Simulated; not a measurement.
# Sn4Ca2Be4, r2SCAN: a self-consistent calculation at fixed positions

Program: an electronic-structure code (development build), plane waves with its own PAW datasets. The cell is a known structure type with other elements put in, then strained and with its atoms displaced. It was generated, and needn't be a real material.

## Input

Lengths are in Å, energies in eV and positions fractional. Keys for the starting density, mixing and convergence are left out.

```yaml
crystal:
  lattice:
    - [4.276562, 0.008055, -0.007342]
    - [0.008055, 4.309023, 0.000424]
    - [-0.018117, 0.001045, 10.580334]
  atoms:
    - { symbol: Sn, position: [0.322874, 0.27556, 0.372187] }
    - { symbol: Sn, position: [0.762718, 0.763423, 0.617672] }
    - { symbol: Ca, position: [0.262737, 0.286532, 0.748593] }
    - { symbol: Ca, position: [0.792369, 0.723005, 0.248982] }
    - { symbol: Be, position: [0.232051, 0.320632, 0.117869] }
    - { symbol: Be, position: [0.751263, 0.789693, 0.881746] }
    - { symbol: Sn, position: [0.72817, 0.240884, 0.003926] }
    - { symbol: Sn, position: [0.233262, 0.770866, 0.008553] }
    - { symbol: Be, position: [0.811521, 0.2456, 0.491742] }
    - { symbol: Be, position: [0.26551, 0.760277, 0.481752] }
kpoints:
  mp_grid: { grid: [4, 4, 2], shift: [0.5, 0.0, 0.5] }
magnetization:
  spin_polarized: false
scf:
  occupations: { method: fermi_dirac }
  lower_state_search: "off"
hamiltonian:
  pseudopotentials: { kind: paw }
  xc: r2scan
basis:
  ecutwfc: 500
```

## Result

- Free energy: -28171.3479 eV per cell, -2817.1348 eV per atom (its zero depends on the PAW datasets)
- Energy extrapolated to zero smearing: -28171.3033 eV per cell
- Valence electrons: 84
- k-points at the start of the run: 16
- Spin: not polarised

Electrons near each atom are the smooth valence density's integral over a sphere (radii in Å: Sn 1.40, Ca 1.40, Be 1.31). The spheres may overlap, only waves up to 11 Å⁻¹ are summed, and the values aren't ionic charges.

| Atom | Electrons |
|---|---|
| Sn 1 | 12.53 |
| Sn 2 | 12.43 |
| Ca 3 | 8.37 |
| Ca 4 | 8.44 |
| Be 5 | 2.06 |
| Be 6 | 1.89 |
| Sn 7 | 12.54 |
| Sn 8 | 12.56 |
| Be 9 | 1.78 |
| Be 10 | 1.78 |

Long-wave Fourier components of the smooth valence density, as its integral over the cell times exp(-iG·r), in electrons:

| h k l | d, Å | Re | Im |
|---|---|---|---|
| 0 0 1 | 10.580 | 6.51 | -1.96 |
| 0 0 2 | 5.290 | 10.6 | -1.56 |
| 0 1 0 | 4.309 | -1.83 | 0.19 |
| 1 0 0 | 4.277 | -2.37 | 0.71 |
| 0 1 1 | 3.991 | 0.51 | 1.32 |
| 0 1 -1 | 3.990 | 3.75 | -2.21 |
| 1 0 -1 | 3.970 | 3.72 | -2.30 |
| 1 0 1 | 3.960 | 0.32 | 0.28 |
| 0 0 3 | 3.527 | 28.4 | -1.35 |
| 0 1 2 | 3.341 | 21.0 | -0.79 |
| 0 1 -2 | 3.341 | -12.4 | 2.67 |
| 1 0 -2 | 3.331 | -15.9 | 6.06 |
| 1 0 2 | 3.320 | 13.9 | -3.55 |
| 1 1 0 | 3.041 | -9.33 | 9.90 |

This state isn't known to be the ground state.
